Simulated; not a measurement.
# SrCo2As2O8Ag2CdRh, PBE: a self-consistent calculation at fixed positions

Program: an electronic-structure code (development build), plane waves with its own PAW datasets. The cell is a stack of two films. It was generated, and needn't be a real material.

## Input

Lengths are in Å, energies in eV and positions fractional. Keys for the starting density, mixing and convergence are left out.

```yaml
crystal:
  lattice:
    - [4.863163, 0.021809, 0.003835]
    - [-2.412694, 4.220982, 0.014192]
    - [0.009667, 0.04689, 12.353558]
  atoms:
    - { symbol: Sr, position: [0.948282, 0.469037, 0.115527] }
    - { symbol: Co, position: [0.936243, 0.445088, 0.463093] }
    - { symbol: Co, position: [0.615454, 0.792167, 0.45014] }
    - { symbol: As, position: [0.268058, 0.117452, 0.306174] }
    - { symbol: As, position: [0.284652, 0.126152, 0.613094] }
    - { symbol: O, position: [0.269947, 0.109968, 0.15983] }
    - { symbol: O, position: [0.613548, 0.794562, 0.072143] }
    - { symbol: O, position: [0.968363, 0.799834, 0.353262] }
    - { symbol: O, position: [0.604918, 0.138756, 0.349108] }
    - { symbol: O, position: [0.26216, 0.443857, 0.353183] }
    - { symbol: O, position: [0.604522, 0.460021, 0.567567] }
    - { symbol: O, position: [0.950019, 0.115969, 0.562422] }
    - { symbol: O, position: [0.29447, 0.821412, 0.561843] }
    - { symbol: Ag, position: [0.628987, 0.305774, 0.886436] }
    - { symbol: Ag, position: [0.961878, 0.977618, 0.73902] }
    - { symbol: Cd, position: [0.285874, 0.633081, 0.814538] }
    - { symbol: Rh, position: [0.96206, 0.9588, 0.95554] }
kpoints:
  mp_grid: { grid: [4, 4, 2], shift: [0.5, 0.0, 0.0] }
magnetization:
  spin_polarized: false
scf:
  occupations: { method: fermi_dirac }
  lower_state_search: "off"
hamiltonian:
  pseudopotentials: { kind: paw }
  xc: pbe
basis:
  ecutwfc: 420
```

## Result

- Free energy: -57876.5860 eV per cell, -3404.5051 eV per atom (its zero depends on the PAW datasets)
- Energy extrapolated to zero smearing: -57876.3606 eV per cell
- Valence electrons: 197
- k-points at the start of the run: 16
- Spin: not polarised

Electrons near each atom are the smooth valence density's integral over a sphere (radii in Å: Sr 1.40, Co 1.39, As 1.40, O 0.95, Ag 1.40, Cd 1.40, Rh 1.40). The spheres may overlap, only waves up to 11 Å⁻¹ are summed, and the values aren't ionic charges.

| Atom | Electrons |
|---|---|
| Sr 1 | 7.96 |
| Co 2 | 16.57 |
| Co 3 | 16.52 |
| As 4 | 16.75 |
| As 5 | 16.75 |
| O 6 | 5.60 |
| O 7 | 5.45 |
| O 8 | 5.86 |
| O 9 | 5.79 |
| O 10 | 5.76 |
| O 11 | 5.75 |
| O 12 | 5.76 |
| O 13 | 5.81 |
| Ag 14 | 17.98 |
| Ag 15 | 18.44 |
| Cd 16 | 18.63 |
| Rh 17 | 16.04 |

Long-wave Fourier components of the smooth valence density, as its integral over the cell times exp(-iG·r), in electrons:

| h k l | d, Å | Re | Im |
|---|---|---|---|
| 0 0 1 | 12.353 | -23.1 | 18.7 |
| 0 0 2 | 6.177 | 13.4 | 33.6 |
| 1 0 0 | 4.233 | 13.5 | -6.84 |
| 0 1 0 | 4.232 | 19.6 | -4.53 |
| 1 -1 0 | 4.200 | 16.8 | -8.50 |
| 0 0 3 | 4.118 | -12.8 | -4.48 |
| 0 1 1 | 4.013 | -4.06 | 4.42 |
| 1 0 1 | 4.011 | 3.41 | 11.3 |
| 1 0 -1 | 3.998 | 0.91 | 0.09 |
| 0 1 -1 | 3.994 | 6.47 | -4.58 |
| 1 -1 -1 | 3.980 | 7.60 | -10.2 |
| 1 -1 1 | 3.974 | -3.63 | 2.42 |
| 0 1 2 | 3.503 | -16.2 | -6.65 |
| 1 0 2 | 3.500 | -11.7 | 26.1 |

This state isn't known to be the ground state.
